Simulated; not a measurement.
# YV2O8K3, r2SCAN: a self-consistent calculation at fixed positions

Program: an electronic-structure code (development build), plane waves with its own PAW datasets. The cell is strained, with displaced atoms. It was generated, and needn't be a real material.

## Input

Lengths are in Å, energies in eV and positions fractional. Keys for the starting density, mixing and convergence are left out.

```yaml
crystal:
  lattice:
    - [5.67102951, -0.06187051, -0.01464811]
    - [-2.88909622, 5.01277377, 0.02607773]
    - [-0.01897769, 0.02805546, 7.46234062]
  atoms:
    - { symbol: "Y", position: [0.98947439, 0.9963245, 0.50631878] }
    - { symbol: V, position: [0.66836838, 0.33906011, 0.74016968] }
    - { symbol: V, position: [0.32860865, 0.68538435, 0.25898455] }
    - { symbol: O, position: [0.66295845, 0.34866675, 0.95134087] }
    - { symbol: O, position: [0.32222323, 0.66823, 0.03872137] }
    - { symbol: O, position: [0.35123246, 0.18744471, 0.67867638] }
    - { symbol: O, position: [0.81397993, 0.19430692, 0.67475218] }
    - { symbol: O, position: [0.82027542, 0.63297663, 0.67797236] }
    - { symbol: O, position: [0.16912197, 0.35589579, 0.32836913] }
    - { symbol: O, position: [0.18161811, 0.82731955, 0.31984734] }
    - { symbol: O, position: [0.6575988, 0.84630702, 0.32954742] }
    - { symbol: K, position: [0.66652193, 0.3216947, 0.27613579] }
    - { symbol: K, position: [0.32870307, 0.65969328, 0.70768814] }
    - { symbol: K, position: [0.99728718, 0.99228403, 0.00504024] }
kpoints:
  mp_grid: { grid: [4, 4, 3], shift: [0.5, 0.0, 0.0] }
magnetization:
  spin_polarized: false
scf:
  occupations: { method: fermi_dirac }
  lower_state_search: "off"
hamiltonian:
  pseudopotentials: { kind: paw }
  xc: r2scan
basis:
  ecutwfc: 500
```

## Result

- Free energy: -18884.2976 eV per cell, -1348.8784 eV per atom (its zero depends on the PAW datasets)
- Energy extrapolated to zero smearing: -18884.2976 eV per cell
- Valence electrons: 112
- k-points at the start of the run: 24
- Spin: not polarised

Electrons near each atom are the smooth valence density's integral over a sphere (radii in Å: Y 1.40, V 1.40, O 0.95, K 1.40). The spheres may overlap, only waves up to 11 Å⁻¹ are summed, and the values aren't ionic charges.

| Atom | Electrons |
|---|---|
| Y 1 | 9.16 |
| V 2 | 17.47 |
| V 3 | 16.10 |
| O 4 | 5.86 |
| O 5 | 5.75 |
| O 6 | 5.91 |
| O 7 | 6.02 |
| O 8 | 6.03 |
| O 9 | 5.79 |
| O 10 | 6.04 |
| O 11 | 5.86 |
| K 12 | 7.90 |
| K 13 | 7.89 |
| K 14 | 7.80 |

Long-wave Fourier components of the smooth valence density, as its integral over the cell times exp(-iG·r), in electrons:

| h k l | d, Å | Re | Im |
|---|---|---|---|
| 0 0 1 | 7.462 | -10.6 | 0.48 |
| 0 1 0 | 4.981 | -5.12 | -0.07 |
| 1 -1 0 | 4.974 | -7.59 | -1.30 |
| 1 0 0 | 4.883 | -4.33 | 0.62 |
| 0 1 1 | 4.157 | 13.2 | -3.21 |
| 1 -1 -1 | 4.154 | -22.9 | -4.19 |
| 0 1 -1 | 4.129 | -23.9 | 4.49 |
| 1 -1 1 | 4.123 | 13.9 | 0.40 |
| 1 0 -1 | 4.087 | 13.1 | 0.33 |
| 1 0 1 | 4.084 | -23.0 | -1.28 |
| 0 0 2 | 3.731 | -26.3 | -1.23 |
| 0 1 2 | 2.997 | 15.3 | 2.21 |
| 1 -1 -2 | 2.996 | 21.5 | 1.86 |
| 0 1 -2 | 2.976 | 18.0 | 0.46 |

This state isn't known to be the ground state.
